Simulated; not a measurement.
# S2Si2Pr2, r2SCANh: a self-consistent calculation at fixed positions

Program: an electronic-structure code (development build), plane waves with its own PAW datasets. The cell is a known structure type with other elements put in, at an estimated volume. It was generated, and needn't be a real material.

## Input

Lengths are in Å, energies in eV and positions fractional. Keys for the starting density, mixing and convergence are left out.

```yaml
crystal:
  lattice:
    - [3.91803089, 0.0, 0.0]
    - [0.0, 3.91803089, 0.0]
    - [0.0, 0.0, 8.61717215]
  atoms:
    - { symbol: S, position: [0.0, 0.0, 0.0], spin: 0.0 }
    - { symbol: S, position: [0.5, 0.5, 0.0], spin: 0.0 }
    - { symbol: Si, position: [0.0, 0.5, 0.635], spin: 0.0 }
    - { symbol: Si, position: [0.5, 0.0, 0.365], spin: 0.0 }
    - { symbol: Pr, position: [0.0, 0.5, 0.284], spin: 2.0 }
    - { symbol: Pr, position: [0.5, 0.0, 0.716], spin: -2.0 }
kpoints:
  mp_grid: { grid: [5, 5, 2], shift: [0, 0, 0] }
magnetization:
  spin_polarized: true
scf:
  occupations: { method: gaussian, width: 0.0484 }
hamiltonian:
  pseudopotentials: { kind: paw }
  xc: r2scanh
basis:
  ecutwfc: 500
```

## Result

- Free energy: -16987.4279 eV per cell, -2831.2380 eV per atom (its zero depends on the PAW datasets)
- Energy extrapolated to zero smearing: -16987.4276 eV per cell
- Valence electrons: 46
- k-points at the start of the run: 12
- Spin: collinear
- Total spin moment of the cell: about 0.6 μB

Electrons near each atom are the smooth valence density's integral over a sphere (radii in Å: S 1.32, Si 1.40, Pr 1.40). The spheres may overlap, only waves up to 11 Å⁻¹ are summed, and the values aren't ionic charges. The spin moments are the program's own, from other spheres that don't overlap.

| Atom | Electrons | Spin moment, μB |
|---|---|---|
| S 1 | 5.12 | 0.01 |
| S 2 | 5.12 | 0.01 |
| Si 3 | 3.25 | 0.35 |
| Si 4 | 3.23 | -0.13 |
| Pr 5 | 10.49 | 2.04 |
| Pr 6 | 10.48 | -1.94 |

Long-wave Fourier components of the smooth valence density, as its integral over the cell times exp(-iG·r), in electrons:

| h k l | d, Å | Re | Im |
|---|---|---|---|
| 0 0 1 | 8.617 | 1.38 | 0.01 |
| 0 0 2 | 4.309 | -7.57 | -0.02 |
| 0 1 1 | 3.567 | 0.01 | 11.0 |
| 0 1 -1 | 3.567 | 0.01 | -11.0 |
| 1 0 1 | 3.567 | -0.01 | -11.0 |
| 1 0 -1 | 3.567 | -0.01 | 11.0 |
| 0 1 2 | 2.899 | 0.01 | -2.50 |
| 0 1 -2 | 2.899 | 0.01 | 2.50 |
| 1 0 2 | 2.899 | -0.01 | 2.52 |
| 1 0 -2 | 2.899 | -0.01 | -2.52 |
| 0 0 3 | 2.872 | 12.7 | 0.00 |
| 1 1 0 | 2.771 | -6.91 | 0.00 |
| 1 -1 0 | 2.771 | -6.83 | 0.00 |
| 1 1 1 | 2.638 | 6.71 | 0.00 |

This state isn't known to be the ground state. A hybrid can settle in a wrong state on a partly filled d or f shell, so these values are doubtful.
